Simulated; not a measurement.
# CdF6Cr, PBE: a self-consistent calculation at fixed positions

Program: an electronic-structure code (development build), plane waves with its own PAW datasets. The cell is a crystal's, with a point defect. It was generated, and needn't be a real material.

## Input

Lengths are in Å, energies in eV and positions fractional. Keys for the starting density, mixing and convergence are left out.

```yaml
crystal:
  lattice:
    - [2.583847, 4.386263, 0.065504]
    - [-2.646363, 4.422357, -0.034456]
    - [0.112079, -2.919845, 4.66344]
  atoms:
    - { symbol: Cd, position: [0.518252, 0.502561, 0.492549] }
    - { symbol: F, position: [0.006598, 0.0045, 0.024462] }
    - { symbol: F, position: [0.2003, 0.615925, 0.778946] }
    - { symbol: F, position: [0.929793, 0.200011, 0.745481] }
    - { symbol: F, position: [0.580839, 0.969898, 0.781722] }
    - { symbol: F, position: [0.752482, 0.400745, 0.265049] }
    - { symbol: F, position: [0.080335, 0.772762, 0.220473] }
    - { symbol: Cr, position: [0.37557, 0.083285, 0.243655] }
kpoints:
  mp_grid: { grid: [4, 4, 4], shift: [0.0, 0.5, 0.5] }
magnetization:
  spin_polarized: false
scf:
  occupations: { method: cold, width: 0.0358 }
  lower_state_search: "off"
hamiltonian:
  pseudopotentials: { kind: paw }
  xc: pbe
total_charge: 1
basis:
  ecutwfc: 420
```

## Result

- Free energy: -16471.0767 eV per cell, -2058.8846 eV per atom (its zero depends on the PAW datasets)
- Energy extrapolated to zero smearing: -16471.0752 eV per cell
- Valence electrons: 75
- k-points at the start of the run: 32
- Spin: not polarised

Electrons near each atom are the smooth valence density's integral over a sphere (radii in Å: Cd 1.40, F 0.96, Cr 1.40). The spheres may overlap, only waves up to 11 Å⁻¹ are summed, and the values aren't ionic charges.

| Atom | Electrons |
|---|---|
| Cd 1 | 19.05 |
| F 2 | 6.47 |
| F 3 | 6.46 |
| F 4 | 6.48 |
| F 5 | 6.51 |
| F 6 | 6.67 |
| F 7 | 6.51 |
| Cr 8 | 12.84 |

Long-wave Fourier components of the smooth valence density, as its integral over the cell times exp(-iG·r), in electrons:

| h k l | d, Å | Re | Im |
|---|---|---|---|
| 0 0 1 | 4.671 | -7.11 | -6.55 |
| 1 0 0 | 4.302 | -9.86 | -3.15 |
| 0 1 0 | 4.268 | -1.41 | -3.59 |
| 1 1 -1 | 4.192 | -4.62 | 1.94 |
| 0 1 -1 | 3.853 | 24.4 | 3.72 |
| 1 1 0 | 3.741 | 18.6 | -2.09 |
| 1 0 -1 | 3.705 | 24.2 | -7.77 |
| 1 0 1 | 2.807 | 14.1 | -0.02 |
| 1 1 -2 | 2.732 | 19.1 | 0.08 |
| 0 1 1 | 2.731 | 16.6 | 0.32 |
| 1 -1 0 | 2.613 | 1.31 | -7.56 |
| 1 2 -1 | 2.575 | 1.35 | -5.96 |
| 2 1 -1 | 2.544 | 0.51 | -3.54 |
| 0 1 -2 | 2.415 | -13.3 | 6.76 |

This state isn't known to be the ground state.
